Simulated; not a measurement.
# Se2YRb, r2SCAN: a self-consistent calculation at fixed positions

Program: an electronic-structure code (development build), plane waves with its own PAW datasets. The cell is a known structure type with other elements put in, at an estimated volume, with no exact symmetry. It was generated, and needn't be a real material.

## Input

Lengths are in Å, energies in eV and positions fractional. Keys for the starting density, mixing and convergence are left out.

```yaml
crystal:
  lattice:
    - [2.11523186, 3.66523905, 0.00012338]
    - [-2.11389284, 3.66446638, -0.00205505]
    - [0.00356701, -2.44528885, 7.78533487]
  atoms:
    - { symbol: Se, position: [0.212519, 0.265831, 0.690239] }
    - { symbol: Se, position: [0.706614, 0.809172, 0.271654] }
    - { symbol: "Y", position: [0.51355, 0.463699, 0.52894] }
    - { symbol: Rb, position: [0.042437, 0.984468, 0.991832] }
kpoints:
  mp_grid: { grid: [5, 5, 3], shift: [0.0, 0.0, 0.0] }
magnetization:
  spin_polarized: false
scf:
  occupations: { method: fermi_dirac }
  lower_state_search: "off"
hamiltonian:
  pseudopotentials: { kind: paw }
  xc: r2scan
basis:
  ecutwfc: 500
```

## Result

- Free energy: -18101.1289 eV per cell, -4525.2822 eV per atom (its zero depends on the PAW datasets)
- Energy extrapolated to zero smearing: -18101.1289 eV per cell
- Valence electrons: 52
- k-points at the start of the run: 38
- Spin: not polarised

Electrons near each atom are the smooth valence density's integral over a sphere (radii in Å: Se 1.40, Y 1.40, Rb 1.40). The spheres may overlap, only waves up to 11 Å⁻¹ are summed, and the values aren't ionic charges.

| Atom | Electrons |
|---|---|
| Se 1 | 15.30 |
| Se 2 | 15.06 |
| Y 3 | 8.81 |
| Rb 4 | 7.50 |

Long-wave Fourier components of the smooth valence density, as its integral over the cell times exp(-iG·r), in electrons:

| h k l | d, Å | Re | Im |
|---|---|---|---|
| 0 0 1 | 7.785 | -9.16 | 1.05 |
| 0 0 2 | 3.892 | -9.89 | -7.02 |
| 1 1 -1 | 3.621 | 2.50 | -3.45 |
| 1 0 0 | 3.620 | -1.67 | -0.95 |
| 0 1 0 | 3.618 | 2.28 | -1.75 |
| 1 1 0 | 3.496 | -13.0 | -0.37 |
| 0 1 -1 | 3.496 | -11.8 | 11.0 |
| 1 0 -1 | 3.495 | -12.2 | -4.09 |
| 1 1 -2 | 3.105 | 29.1 | -3.14 |
| 1 0 1 | 3.104 | 29.8 | 5.64 |
| 0 1 1 | 3.101 | 30.3 | -1.49 |
| 0 1 -2 | 2.884 | 6.81 | -6.45 |
| 1 1 1 | 2.882 | 6.69 | 0.76 |
| 1 0 -2 | 2.882 | 9.70 | -2.61 |

This state isn't known to be the ground state.
